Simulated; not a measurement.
# Te4BiAl2, LDA: a self-consistent calculation at fixed positions

Program: an electronic-structure code (development build), plane waves with its own PAW datasets. The cell is a slab in vacuum. It was generated, and needn't be a real material.

## Input

Lengths are in Å, energies in eV and positions fractional. Keys for the starting density, mixing and convergence are left out.

```yaml
crystal:
  lattice:
    - [11.837641, 0.0, 0.0]
    - [1.59606, 5.826215, 0.0]
    - [0.0, 0.0, 19.66515419]
  atoms:
    - { symbol: Te, position: [0.922808, 0.261881, 0.47845205] }
    - { symbol: Te, position: [0.510705, 0.445643, 0.52978438] }
    - { symbol: Te, position: [0.140213, 0.64913, 0.56776337] }
    - { symbol: Te, position: [0.30822, 0.073326, 0.43223663] }
    - { symbol: Bi, position: [0.328841, 0.827495, 0.54806784] }
    - { symbol: Al, position: [0.723542, 0.622792, 0.50016252] }
    - { symbol: Al, position: [0.127576, 0.428196, 0.45783739] }
kpoints:
  mp_grid: { grid: [2, 3, 1], shift: [0.0, 0.5, 0.0] }
magnetization:
  spin_polarized: false
scf:
  occupations: { method: fermi_dirac, width: 0.0519 }
  lower_state_search: "off"
hamiltonian:
  pseudopotentials: { kind: paw }
  xc: lda
efield:
  axis: 3
  dipole_correction: true
  amplitude: -0.182
basis:
  ecutwfc: 420
```

## Result

- Free energy: -40416.2953 eV per cell, -5773.7565 eV per atom (its zero depends on the PAW datasets)
- Energy extrapolated to zero smearing: -40416.2645 eV per cell
- Valence electrons: 85
- k-points at the start of the run: 4
- Spin: not polarised

Electrons near each atom are the smooth valence density's integral over a sphere (radii in Å: Te 1.40, Bi 1.40, Al 1.40). The spheres may overlap, only waves up to 11 Å⁻¹ are summed, and the values aren't ionic charges.

| Atom | Electrons |
|---|---|
| Te 1 | 14.02 |
| Te 2 | 14.06 |
| Te 3 | 14.15 |
| Te 4 | 14.15 |
| Bi 5 | 12.93 |
| Al 6 | 1.59 |
| Al 7 | 1.83 |

Long-wave Fourier components of the smooth valence density, as its integral over the cell times exp(-iG·r), in electrons:

| h k l | d, Å | Re | Im |
|---|---|---|---|
| 0 0 1 | 19.665 | -79.5 | 4.51 |
| 1 0 0 | 11.417 | -2.82 | -29.7 |
| 1 0 1 | 9.874 | 5.73 | 25.6 |
| 1 0 -1 | 9.874 | -0.17 | 27.2 |
| 0 0 2 | 9.833 | 64.6 | -8.24 |
| 1 0 2 | 7.450 | -8.15 | -15.5 |
| 1 0 -2 | 7.450 | 2.93 | -19.8 |
| 0 0 3 | 6.555 | -44.3 | 10.7 |
| 1 1 0 | 5.853 | 16.1 | -16.0 |
| 0 1 0 | 5.826 | -6.85 | -2.19 |
| 2 0 0 | 5.708 | 0.23 | 13.1 |
| 1 0 3 | 5.685 | 9.72 | 1.56 |
| 1 0 -3 | 5.685 | -5.23 | 10.3 |
| 1 1 1 | 5.610 | -24.4 | 25.0 |

This state isn't known to be the ground state.
